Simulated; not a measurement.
# Si2Mo2PrCI2N2H8, PBE: a self-consistent calculation at fixed positions

Program: an electronic-structure code (development build), plane waves with its own PAW datasets. The cell is a stack of two films. It was generated, and needn't be a real material.

## Input

Lengths are in Å, energies in eV and positions fractional. Keys for the starting density, mixing and convergence are left out.

```yaml
crystal:
  lattice:
    - [3.919515, 0.001503, 0.042529]
    - [-0.002034, -5.452414, -0.041327]
    - [0.110944, 0.07965, 10.394129]
  atoms:
    - { symbol: Si, position: [0.61861, 0.841943, 0.102197] }
    - { symbol: Si, position: [0.612306, 0.272627, 0.100439] }
    - { symbol: Mo, position: [0.115479, 0.555993, 0.098203] }
    - { symbol: Mo, position: [0.616062, 0.54848, 0.306387] }
    - { symbol: Pr, position: [0.111865, 0.052362, 0.30571] }
    - { symbol: C, position: [0.119967, 0.558711, 0.304058] }
    - { symbol: I, position: [0.204461, 0.871959, 0.927935] }
    - { symbol: I, position: [0.166224, 0.390124, 0.668092] }
    - { symbol: "N", position: [0.690957, 0.403809, 0.9306] }
    - { symbol: "N", position: [0.696695, 0.896756, 0.667526] }
    - { symbol: H, position: [0.840728, 0.539746, 0.91997] }
    - { symbol: H, position: [0.819864, 0.879796, 0.583136] }
    - { symbol: H, position: [0.824665, 0.235655, 0.929499] }
    - { symbol: H, position: [0.846684, 0.889275, 0.747807] }
    - { symbol: H, position: [0.533739, 0.731507, 0.671507] }
    - { symbol: H, position: [0.547173, 0.39883, 0.850885] }
    - { symbol: H, position: [0.564119, 0.030428, 0.673536] }
    - { symbol: H, position: [0.538717, 0.390226, 0.476153] }
kpoints:
  mp_grid: { grid: [5, 4, 2], shift: [0.5, 0.0, 0.0] }
magnetization:
  spin_polarized: false
scf:
  occupations: { method: fermi_dirac }
  lower_state_search: "off"
hamiltonian:
  pseudopotentials: { kind: paw }
  xc: pbe
basis:
  ecutwfc: 420
```

## Result

- Free energy: -34285.7535 eV per cell, -1904.7641 eV per atom (its zero depends on the PAW datasets)
- Energy extrapolated to zero smearing: -34285.4883 eV per cell
- Valence electrons: 105
- k-points at the start of the run: 22
- Spin: not polarised

Electrons near each atom are the smooth valence density's integral over a sphere (radii in Å: Si 1.40, Mo 1.40, Pr 1.40, C 1.06, I 1.40, N 1.02, H 0.66). The spheres may overlap, only waves up to 11 Å⁻¹ are summed, and the values aren't ionic charges.

| Atom | Electrons |
|---|---|
| Si 1 | 3.86 |
| Si 2 | 3.98 |
| Mo 3 | 13.20 |
| Mo 4 | 13.08 |
| Pr 5 | 10.43 |
| C 6 | 3.99 |
| I 7 | 15.40 |
| I 8 | 15.19 |
| N 9 | 5.63 |
| N 10 | 5.76 |
| H 11 | 1.12 |
| H 12 | 0.99 |
| H 13 | 0.91 |
| H 14 | 0.93 |
| H 15 | 0.81 |
| H 16 | 0.96 |
| H 17 | 1.22 |
| H 18 | 0.59 |

Long-wave Fourier components of the smooth valence density, as its integral over the cell times exp(-iG·r), in electrons:

| h k l | d, Å | Re | Im |
|---|---|---|---|
| 0 0 1 | 10.391 | 14.7 | -7.43 |
| 0 1 0 | 5.452 | -16.3 | 6.39 |
| 0 0 2 | 5.196 | -11.2 | -1.44 |
| 0 1 -1 | 4.858 | -2.81 | 3.80 |
| 0 1 1 | 4.798 | 6.82 | 17.9 |
| 1 0 0 | 3.919 | 10.7 | -16.2 |
| 0 1 -2 | 3.790 | 11.8 | -6.60 |
| 0 1 2 | 3.733 | -0.32 | 17.0 |
| 1 0 1 | 3.693 | 8.97 | -5.40 |
| 1 0 -1 | 3.641 | -0.50 | -7.71 |
| 0 0 3 | 3.464 | 30.9 | 12.8 |
| 1 -1 0 | 3.183 | 0.10 | -0.45 |
| 1 1 0 | 3.181 | 1.89 | -2.55 |
| 1 0 2 | 3.162 | -3.02 | -7.50 |

This state isn't known to be the ground state.
